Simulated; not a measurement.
# Sb4Zr4Pd4, r2SCAN: a self-consistent calculation at fixed positions

Program: an electronic-structure code (development build), plane waves with its own PAW datasets. The cell is disordered. It was generated, and needn't be a real material.

## Input

Lengths are in Å, energies in eV and positions fractional. Keys for the starting density, mixing and convergence are left out.

```yaml
crystal:
  lattice:
    - [6.190185, -0.996344, 0.74746]
    - [-0.168265, 5.842832, -0.881367]
    - [-1.497062, -0.149297, 7.006974]
  atoms:
    - { symbol: Sb, position: [0.577012, 0.595884, 0.503809] }
    - { symbol: Sb, position: [0.762924, 0.792071, 0.854304] }
    - { symbol: Sb, position: [0.890769, 0.424352, 0.676881] }
    - { symbol: Sb, position: [0.045751, 0.209312, 0.978156] }
    - { symbol: Zr, position: [0.570554, 0.107114, 0.093122] }
    - { symbol: Zr, position: [0.515904, 0.064851, 0.510139] }
    - { symbol: Zr, position: [0.989593, 0.064128, 0.335464] }
    - { symbol: Zr, position: [0.168, 0.706318, 0.00764] }
    - { symbol: Pd, position: [0.798247, 0.579851, 0.201732] }
    - { symbol: Pd, position: [0.151595, 0.56169, 0.424381] }
    - { symbol: Pd, position: [0.127673, 0.926688, 0.682452] }
    - { symbol: Pd, position: [0.303193, 0.389396, 0.719294] }
kpoints:
  mp_grid: { grid: [3, 3, 3], shift: [0.5, 0.0, 0.0] }
magnetization:
  spin_polarized: false
scf:
  occupations: { method: gaussian, width: 0.0278 }
  lower_state_search: "off"
hamiltonian:
  pseudopotentials: { kind: paw }
  xc: r2scan
basis:
  ecutwfc: 500
```

## Result

- Free energy: -70717.8421 eV per cell, -5893.1535 eV per atom (its zero depends on the PAW datasets)
- Energy extrapolated to zero smearing: -70717.8401 eV per cell
- Valence electrons: 180
- k-points at the start of the run: 14
- Spin: not polarised

Electrons near each atom are the smooth valence density's integral over a sphere (radii in Å: Sb 1.40, Zr 1.40, Pd 1.40). The spheres may overlap, only waves up to 11 Å⁻¹ are summed, and the values aren't ionic charges.

| Atom | Electrons |
|---|---|
| Sb 1 | 13.43 |
| Sb 2 | 13.46 |
| Sb 3 | 13.48 |
| Sb 4 | 13.38 |
| Zr 5 | 9.98 |
| Zr 6 | 9.97 |
| Zr 7 | 9.93 |
| Zr 8 | 10.08 |
| Pd 9 | 17.36 |
| Pd 10 | 17.45 |
| Pd 11 | 17.52 |
| Pd 12 | 17.51 |

Long-wave Fourier components of the smooth valence density, as its integral over the cell times exp(-iG·r), in electrons:

| h k l | d, Å | Re | Im |
|---|---|---|---|
| 0 0 1 | 7.021 | -14.3 | 18.1 |
| 1 0 0 | 6.138 | 28.0 | -3.93 |
| 0 1 0 | 5.693 | -19.1 | 7.59 |
| 1 0 -1 | 4.929 | -7.89 | 9.03 |
| 0 1 -1 | 4.878 | 10.9 | -6.24 |
| 1 -1 0 | 4.721 | 7.94 | -4.82 |
| 1 0 1 | 4.365 | 27.8 | 14.3 |
| 0 1 1 | 4.074 | 19.4 | -0.12 |
| 1 -1 1 | 4.026 | -0.04 | 17.4 |
| 1 -1 -1 | 3.818 | 6.61 | -15.5 |
| 1 1 0 | 3.782 | -11.9 | -0.77 |
| 1 1 -1 | 3.641 | -6.24 | -2.99 |
| 0 0 2 | 3.510 | 0.21 | -9.39 |
| 0 1 -2 | 3.265 | 16.0 | -0.41 |

This state isn't known to be the ground state.
